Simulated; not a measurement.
# Au2Br6Cs2, PBE: a self-consistent calculation at fixed positions

Program: an electronic-structure code (development build), plane waves with its own PAW datasets. The cell is strained, with displaced atoms. It was generated, and needn't be a real material.

## Input

Lengths are in Å, energies in eV and positions fractional. Keys for the starting density, mixing and convergence are left out.

```yaml
crystal:
  lattice:
    - [-0.108568, 7.827596, 0.038628]
    - [7.625878, -0.108568, -0.373959]
    - [4.03115, 3.831366, -5.808381]
  atoms:
    - { symbol: Au, position: [0.011818, 0.018959, 0.968845] }
    - { symbol: Au, position: [0.514718, 0.487002, 0.010455] }
    - { symbol: Br, position: [0.215725, 0.226278, 0.999543] }
    - { symbol: Br, position: [0.216968, 0.787922, 0.991805] }
    - { symbol: Br, position: [0.788789, 0.769731, 0.986702] }
    - { symbol: Br, position: [0.790119, 0.230162, 0.977795] }
    - { symbol: Br, position: [0.6973, 0.716499, 0.58353] }
    - { symbol: Br, position: [0.301956, 0.271192, 0.436046] }
    - { symbol: Cs, position: [0.769565, 0.25546, 0.486895] }
    - { symbol: Cs, position: [0.292908, 0.763016, 0.486702] }
kpoints:
  mp_grid: { grid: [3, 3, 3], shift: [0.0, 0.5, 0.5] }
magnetization:
  spin_polarized: false
scf:
  occupations: { method: fermi_dirac }
  lower_state_search: "off"
hamiltonian:
  pseudopotentials: { kind: paw }
  xc: pbe
basis:
  ecutwfc: 420
```

## Result

- Free energy: -54347.8526 eV per cell, -5434.7853 eV per atom (its zero depends on the PAW datasets)
- Energy extrapolated to zero smearing: -54347.8511 eV per cell
- Valence electrons: 98
- k-points at the start of the run: 14
- Spin: not polarised

Electrons near each atom are the smooth valence density's integral over a sphere (radii in Å: Au 1.40, Br 1.40, Cs 1.40). The spheres may overlap, only waves up to 11 Å⁻¹ are summed, and the values aren't ionic charges.

| Atom | Electrons |
|---|---|
| Au 1 | 18.04 |
| Au 2 | 17.86 |
| Br 3 | 6.14 |
| Br 4 | 6.13 |
| Br 5 | 6.13 |
| Br 6 | 6.15 |
| Br 7 | 6.15 |
| Br 8 | 6.17 |
| Cs 9 | 6.68 |
| Cs 10 | 6.68 |

Long-wave Fourier components of the smooth valence density, as its integral over the cell times exp(-iG·r), in electrons:

| h k l | d, Å | Re | Im |
|---|---|---|---|
| 0 1 1 | 6.598 | -0.08 | 1.25 |
| 1 0 0 | 6.446 | 0.50 | 0.39 |
| 1 0 1 | 6.399 | 3.75 | 4.85 |
| 0 1 0 | 6.029 | 1.81 | -3.48 |
| 0 0 1 | 5.620 | 31.7 | 3.17 |
| 1 -1 0 | 5.527 | 31.4 | -1.40 |
| 1 1 1 | 5.378 | 31.4 | 0.42 |
| 1 -1 -1 | 4.100 | 31.4 | -6.10 |
| 1 1 2 | 4.014 | 29.7 | 0.83 |
| 2 0 1 | 3.913 | 29.0 | -6.55 |
| 1 -1 1 | 3.799 | 28.3 | -0.58 |
| 0 2 1 | 3.798 | 29.0 | 0.20 |
| 1 1 0 | 3.768 | 28.9 | -5.83 |
| 0 1 2 | 3.498 | 6.99 | 4.05 |

This state isn't known to be the ground state.
